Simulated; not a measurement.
# Sm2Te6, r2SCAN: a self-consistent calculation at fixed positions

Program: an electronic-structure code (development build), plane waves with its own PAW datasets. The cell matches entry 4110943 of the Crystallography Open Database, at 0.966 times its volume per atom.

## Input

Lengths are in Å, energies in eV and positions fractional. Keys for the starting density, mixing and convergence are left out.

```yaml
crystal:
  lattice:
    - [2.14193205, 12.68762279, 0.0]
    - [2.14193205, -12.68762279, 0.0]
    - [0.0, 0.0, -4.29641632]
  atoms:
    - { symbol: Sm, position: [0.16959, 0.83041, 0.75], spin: 5.0 }
    - { symbol: Sm, position: [0.83041, 0.16959, 0.25], spin: -5.0 }
    - { symbol: Te, position: [0.29533, 0.70467, 0.75], spin: 0.0 }
    - { symbol: Te, position: [0.70467, 0.29533, 0.25], spin: 0.0 }
    - { symbol: Te, position: [0.429, 0.571, 0.25], spin: 0.0 }
    - { symbol: Te, position: [0.571, 0.429, 0.75], spin: 0.0 }
    - { symbol: Te, position: [0.07094, 0.92906, 0.25], spin: 0.0 }
    - { symbol: Te, position: [0.92906, 0.07094, 0.75], spin: 0.0 }
  symmetry: { detect: false, time_reversal: true }
kpoints:
  mp_grid: { grid: [4, 4, 4], shift: [0.5, 0.5, 0.0] }
magnetization:
  spin_polarized: true
scf:
  occupations: { method: fermi_dirac }
  lower_state_search: "off"
hamiltonian:
  pseudopotentials: { kind: paw }
  xc: r2scan
basis:
  ecutwfc: 500
```

## Result

- Free energy: -58493.4867 eV per cell, -7311.6858 eV per atom (its zero depends on the PAW datasets)
- Energy extrapolated to zero smearing: -58493.3846 eV per cell
- Valence electrons: 128
- k-points at the start of the run: 32
- Spin: collinear
- Total spin moment of the cell: about 0.0 μB

Electrons near each atom are the smooth valence density's integral over a sphere (radii in Å: Sm 1.40, Te 1.40). The spheres may overlap, only waves up to 11 Å⁻¹ are summed, and the values aren't ionic charges. The spin moments are the program's own, from other spheres that don't overlap.

| Atom | Electrons | Spin moment, μB |
|---|---|---|
| Sm 1 | 13.68 | 5.41 |
| Sm 2 | 13.68 | -5.41 |
| Te 3 | 14.26 | 0.07 |
| Te 4 | 14.26 | -0.07 |
| Te 5 | 14.08 | 0.04 |
| Te 6 | 14.08 | -0.04 |
| Te 7 | 14.08 | -0.04 |
| Te 8 | 14.08 | 0.04 |

Long-wave Fourier components of the smooth valence density, as its integral over the cell times exp(-iG·r), in electrons:

| h k l | d, Å | Re | Im |
|---|---|---|---|
| 1 -1 0 | 12.688 | -3.55 | 0.00 |
| 2 -2 0 | 6.344 | -11.7 | 0.00 |
| 3 -3 0 | 4.229 | -16.5 | 0.00 |
| 1 0 0 | 4.224 | 4.13 | 0.00 |
| 0 1 0 | 4.224 | 4.13 | 0.00 |
| 1 -1 1 | 4.069 | 5.93 | 0.00 |
| 1 -1 -1 | 4.069 | -5.93 | 0.00 |
| 2 -1 0 | 3.822 | -3.94 | 0.00 |
| 1 -2 0 | 3.822 | -3.94 | 0.00 |
| 2 -2 1 | 3.557 | 1.61 | 0.00 |
| 2 -2 -1 | 3.557 | -1.61 | 0.00 |
| 3 -2 0 | 3.274 | -9.29 | 0.00 |
| 2 -3 0 | 3.274 | -9.29 | 0.00 |
| 4 -4 0 | 3.172 | -59.4 | 0.00 |

This state isn't known to be the ground state. An open f shell has many self-consistent states, and a run often ends in a higher one.
